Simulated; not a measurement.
# B4Cl4Te4, r2SCAN: a self-consistent calculation at fixed positions

Program: an electronic-structure code (development build), plane waves with its own PAW datasets. The cell is a known structure type with other elements put in, then strained and with its atoms displaced. It was generated, and needn't be a real material.

## Input

Lengths are in Å, energies in eV and positions fractional. Keys for the starting density, mixing and convergence are left out.

```yaml
crystal:
  lattice:
    - [5.580979, -0.00835, -0.042006]
    - [-0.020641, 13.74013, 0.017414]
    - [-0.029301, 0.004914, 3.880013]
  atoms:
    - { symbol: B, position: [0.06038, 0.336868, 0.026195] }
    - { symbol: B, position: [0.966602, 0.665371, 0.027249] }
    - { symbol: B, position: [0.499955, 0.180369, 0.511824] }
    - { symbol: B, position: [0.458606, 0.828764, 0.52306] }
    - { symbol: Cl, position: [0.29144, 0.436236, 0.010043] }
    - { symbol: Cl, position: [0.753586, 0.569412, 0.941848] }
    - { symbol: Cl, position: [0.739189, 0.08306, 0.564521] }
    - { symbol: Cl, position: [0.270109, 0.935215, 0.50681] }
    - { symbol: Te, position: [0.252234, 0.157266, 0.961371] }
    - { symbol: Te, position: [0.731451, 0.847303, 0.968596] }
    - { symbol: Te, position: [0.728151, 0.333685, 0.483187] }
    - { symbol: Te, position: [0.26925, 0.649834, 0.518873] }
kpoints:
  mp_grid: { grid: [3, 2, 5], shift: [0.5, 0.5, 0.5] }
magnetization:
  spin_polarized: false
scf:
  occupations: { method: fermi_dirac }
  lower_state_search: "off"
hamiltonian:
  pseudopotentials: { kind: paw }
  xc: r2scan
basis:
  ecutwfc: 500
```

## Result

- Free energy: -32939.6852 eV per cell, -2744.9738 eV per atom (its zero depends on the PAW datasets)
- Energy extrapolated to zero smearing: -32939.6851 eV per cell
- Valence electrons: 104
- k-points at the start of the run: 15
- Spin: not polarised

Electrons near each atom are the smooth valence density's integral over a sphere (radii in Å: B 1.15, Cl 1.28, Te 1.40). The spheres may overlap, only waves up to 11 Å⁻¹ are summed, and the values aren't ionic charges.

| Atom | Electrons |
|---|---|
| B 1 | 2.35 |
| B 2 | 2.49 |
| B 3 | 2.62 |
| B 4 | 2.62 |
| Cl 5 | 6.26 |
| Cl 6 | 6.33 |
| Cl 7 | 6.28 |
| Cl 8 | 6.33 |
| Te 9 | 14.04 |
| Te 10 | 14.02 |
| Te 11 | 13.99 |
| Te 12 | 13.96 |

Long-wave Fourier components of the smooth valence density, as its integral over the cell times exp(-iG·r), in electrons:

| h k l | d, Å | Re | Im |
|---|---|---|---|
| 0 1 0 | 13.740 | -0.10 | -1.63 |
| 0 2 0 | 6.870 | -11.6 | -1.79 |
| 1 0 0 | 5.580 | -7.72 | -0.73 |
| 1 -1 0 | 5.176 | -3.13 | 1.07 |
| 1 1 0 | 5.165 | -2.86 | 0.94 |
| 0 3 0 | 4.580 | -1.35 | 4.88 |
| 1 -2 0 | 4.338 | 28.1 | 0.37 |
| 1 2 0 | 4.325 | -26.3 | -4.68 |
| 0 0 1 | 3.880 | -0.46 | 8.20 |
| 0 1 1 | 3.736 | 3.91 | 4.44 |
| 0 1 -1 | 3.731 | 7.25 | -2.53 |
| 1 -3 0 | 3.546 | 5.76 | -0.07 |
| 1 3 0 | 3.535 | 3.85 | -0.17 |
| 0 4 0 | 3.435 | -34.4 | -1.22 |

This state isn't known to be the ground state.
